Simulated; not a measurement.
# N8C4Pb4, r2SCAN: a self-consistent calculation at fixed positions

Program: an electronic-structure code (development build), plane waves with its own PAW datasets. The cell is strained, with displaced atoms. It was generated, and needn't be a real material.

## Input

Lengths are in Å, energies in eV and positions fractional. Keys for the starting density, mixing and convergence are left out.

```yaml
crystal:
  lattice:
    - [5.723903, -0.013216, -0.000927]
    - [-0.027923, 11.996848, -0.1576]
    - [-0.000646, -0.051947, 3.895571]
  atoms:
    - { symbol: "N", position: [0.422978, 0.145239, 0.483475] }
    - { symbol: "N", position: [0.578213, 0.84612, 0.979994] }
    - { symbol: "N", position: [0.048033, 0.640972, 0.994758] }
    - { symbol: "N", position: [0.930165, 0.353379, 0.477898] }
    - { symbol: C, position: [0.627086, 0.098156, 0.448682] }
    - { symbol: C, position: [0.363547, 0.897757, 0.956785] }
    - { symbol: C, position: [0.886972, 0.590613, 0.95015] }
    - { symbol: C, position: [0.115347, 0.393187, 0.461392] }
    - { symbol: Pb, position: [0.092731, 0.134781, 0.985843] }
    - { symbol: Pb, position: [0.884083, 0.86559, 0.517385] }
    - { symbol: Pb, position: [0.378037, 0.644448, 0.515594] }
    - { symbol: Pb, position: [0.577775, 0.355293, 0.992218] }
    - { symbol: "N", position: [0.83263, 0.051004, 0.450376] }
    - { symbol: "N", position: [0.171352, 0.942855, 0.927972] }
    - { symbol: "N", position: [0.682418, 0.550384, 0.919431] }
    - { symbol: "N", position: [0.319351, 0.439734, 0.426109] }
kpoints:
  mp_grid: { grid: [3, 2, 5], shift: [0.0, 0.0, 0.5] }
magnetization:
  spin_polarized: false
scf:
  occupations: { method: fermi_dirac }
  lower_state_search: "off"
hamiltonian:
  pseudopotentials: { kind: paw }
  xc: r2scan
basis:
  ecutwfc: 500
```

## Result

- Free energy: -51765.0392 eV per cell, -3235.3149 eV per atom (its zero depends on the PAW datasets)
- Energy extrapolated to zero smearing: -51765.0391 eV per cell
- Valence electrons: 112
- k-points at the start of the run: 16
- Spin: not polarised

Electrons near each atom are the smooth valence density's integral over a sphere (radii in Å: N 1.02, C 1.06, Pb 1.40). The spheres may overlap, only waves up to 11 Å⁻¹ are summed, and the values aren't ionic charges.

| Atom | Electrons |
|---|---|
| N 1 | 5.07 |
| N 2 | 4.95 |
| N 3 | 5.54 |
| N 4 | 5.39 |
| C 5 | 4.71 |
| C 6 | 4.73 |
| C 7 | 5.55 |
| C 8 | 5.24 |
| Pb 9 | 11.80 |
| Pb 10 | 11.88 |
| Pb 11 | 11.75 |
| Pb 12 | 11.80 |
| N 13 | 5.20 |
| N 14 | 5.32 |
| N 15 | 5.22 |
| N 16 | 5.18 |

Long-wave Fourier components of the smooth valence density, as its integral over the cell times exp(-iG·r), in electrons:

| h k l | d, Å | Re | Im |
|---|---|---|---|
| 0 1 0 | 11.994 | 0.89 | -0.32 |
| 0 2 0 | 5.997 | 5.08 | 0.79 |
| 1 0 0 | 5.724 | 1.24 | -0.74 |
| 1 -1 0 | 5.175 | 13.1 | 0.97 |
| 1 1 0 | 5.156 | 11.9 | 2.33 |
| 1 -2 0 | 4.150 | 15.4 | 3.25 |
| 1 2 0 | 4.131 | -9.39 | -1.58 |
| 0 3 0 | 3.998 | 1.45 | -0.07 |
| 0 0 1 | 3.895 | -0.22 | 3.55 |
| 0 1 -1 | 3.733 | 4.93 | -4.78 |
| 0 1 1 | 3.676 | -6.31 | -3.45 |
| 0 2 -1 | 3.306 | -0.40 | -0.80 |
| 1 -3 0 | 3.285 | -2.86 | -4.15 |
| 1 3 0 | 3.270 | -6.48 | -1.05 |

This state isn't known to be the ground state.
